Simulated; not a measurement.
# CsHgBr3, r2SCAN: a self-consistent calculation at fixed positions

Program: an electronic-structure code (development build), plane waves with its own PAW datasets. The cell is strained, with displaced atoms. It was generated, and needn't be a real material.

## Input

Lengths are in Å, energies in eV and positions fractional. Keys for the starting density, mixing and convergence are left out.

```yaml
crystal:
  lattice:
    - [5.590749, -0.027746, 0.152491]
    - [-0.027746, 6.109743, -0.042517]
    - [0.152491, -0.042517, 5.816569]
  atoms:
    - { symbol: Cs, position: [0.008631, 0.884172, 0.039854] }
    - { symbol: Hg, position: [0.511912, 0.463639, 0.510966] }
    - { symbol: Br, position: [0.010041, 0.494119, 0.547403] }
    - { symbol: Br, position: [0.53544, 0.060844, 0.488495] }
    - { symbol: Br, position: [0.505251, 0.514796, 0.98932] }
kpoints:
  mp_grid: { grid: [3, 3, 3], shift: [0.0, 0.5, 0.5] }
magnetization:
  spin_polarized: false
scf:
  occupations: { method: fermi_dirac }
  lower_state_search: "off"
hamiltonian:
  pseudopotentials: { kind: paw }
  xc: r2scan
basis:
  ecutwfc: 500
```

## Result

- Free energy: -27897.6422 eV per cell, -5579.5284 eV per atom (its zero depends on the PAW datasets)
- Energy extrapolated to zero smearing: -27897.6414 eV per cell
- Valence electrons: 50
- k-points at the start of the run: 14
- Spin: not polarised

Electrons near each atom are the smooth valence density's integral over a sphere (radii in Å: Cs 1.40, Hg 1.40, Br 1.40). The spheres may overlap, only waves up to 11 Å⁻¹ are summed, and the values aren't ionic charges.

| Atom | Electrons |
|---|---|
| Cs 1 | 6.67 |
| Hg 2 | 18.45 |
| Br 3 | 6.06 |
| Br 4 | 6.13 |
| Br 5 | 6.06 |

Long-wave Fourier components of the smooth valence density, as its integral over the cell times exp(-iG·r), in electrons:

| h k l | d, Å | Re | Im |
|---|---|---|---|
| 0 1 0 | 6.109 | -18.2 | -1.42 |
| 0 0 1 | 5.810 | -16.3 | 1.22 |
| 1 0 0 | 5.585 | -16.2 | 1.98 |
| 0 1 -1 | 4.239 | 13.2 | 12.9 |
| 0 1 1 | 4.181 | 14.9 | 5.05 |
| 1 -1 0 | 4.140 | 13.5 | -7.98 |
| 1 0 1 | 4.138 | 15.4 | -2.87 |
| 1 1 0 | 4.104 | 15.0 | 7.43 |
| 1 0 -1 | 3.923 | 15.0 | -0.97 |
| 1 -1 1 | 3.453 | -0.46 | 1.67 |
| 1 1 1 | 3.400 | -0.29 | -2.78 |
| 1 1 -1 | 3.306 | -1.72 | -2.01 |
| 1 -1 -1 | 3.296 | 0.08 | 2.27 |
| 0 2 0 | 3.054 | 19.7 | 6.22 |

This state isn't known to be the ground state.
